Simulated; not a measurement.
# O2S4In2, r2SCAN: a self-consistent calculation at fixed positions

Program: an electronic-structure code (development build), plane waves with its own PAW datasets. The cell is a known structure type with other elements put in, at an estimated volume. It was generated, and needn't be a real material.

## Input

Lengths are in Å, energies in eV and positions fractional. Keys for the starting density, mixing and convergence are left out.

```yaml
crystal:
  lattice:
    - [3.540562, 0.0, 0.0]
    - [-1.770281, 3.06622, 0.0]
    - [0.0, 0.0, 13.855585]
  atoms:
    - { symbol: O, position: [0.3333, 0.6667, 0.5] }
    - { symbol: S, position: [0.0, 0.0, 0.333] }
    - { symbol: S, position: [0.0, 0.0, 0.667] }
    - { symbol: S, position: [0.3333, 0.6667, 0.167] }
    - { symbol: S, position: [0.3334, 0.6667, 0.833] }
    - { symbol: O, position: [0.0, 0.0, 0.0] }
    - { symbol: In, position: [0.6667, 0.3333, 0.25] }
    - { symbol: In, position: [0.6666, 0.3333, 0.75] }
kpoints:
  mp_grid: { grid: [6, 6, 2], shift: [0.0, 0.0, 0.5] }
magnetization:
  spin_polarized: false
scf:
  occupations: { method: fermi_dirac }
  lower_state_search: "off"
hamiltonian:
  pseudopotentials: { kind: paw }
  xc: r2scan
basis:
  ecutwfc: 500
```

## Result

- Free energy: -15968.9856 eV per cell, -1996.1232 eV per atom (its zero depends on the PAW datasets)
- Energy extrapolated to zero smearing: -15968.7846 eV per cell
- Valence electrons: 62
- k-points at the start of the run: 36
- Spin: not polarised

Electrons near each atom are the smooth valence density's integral over a sphere (radii in Å: O 0.95, S 1.32, In 1.40). The spheres may overlap, only waves up to 11 Å⁻¹ are summed, and the values aren't ionic charges.

| Atom | Electrons |
|---|---|
| O 1 | 5.13 |
| S 2 | 5.49 |
| S 3 | 5.49 |
| S 4 | 5.49 |
| S 5 | 5.49 |
| O 6 | 5.13 |
| In 7 | 12.18 |
| In 8 | 12.18 |

Long-wave Fourier components of the smooth valence density, as its integral over the cell times exp(-iG·r), in electrons:

| h k l | d, Å | Re | Im |
|---|---|---|---|
| 0 0 2 | 6.928 | -21.5 | 0.00 |
| 0 0 4 | 3.464 | 20.4 | 0.00 |
| 0 1 0 | 3.066 | -2.81 | -4.87 |
| 1 0 0 | 3.066 | -2.81 | 4.87 |
| 1 -1 0 | 3.066 | -2.82 | -4.87 |
| 0 1 1 | 2.994 | 2.58 | -1.49 |
| 0 1 -1 | 2.994 | 2.58 | -1.49 |
| 1 0 1 | 2.994 | 2.58 | 1.49 |
| 1 0 -1 | 2.994 | 2.58 | 1.50 |
| 1 -1 1 | 2.994 | 2.59 | -1.49 |
| 1 -1 -1 | 2.994 | 2.58 | -1.50 |
| 0 1 2 | 2.804 | 7.93 | 13.7 |
| 0 1 -2 | 2.804 | 7.93 | 13.7 |
| 1 0 2 | 2.804 | 7.93 | -13.7 |

This state isn't known to be the ground state.
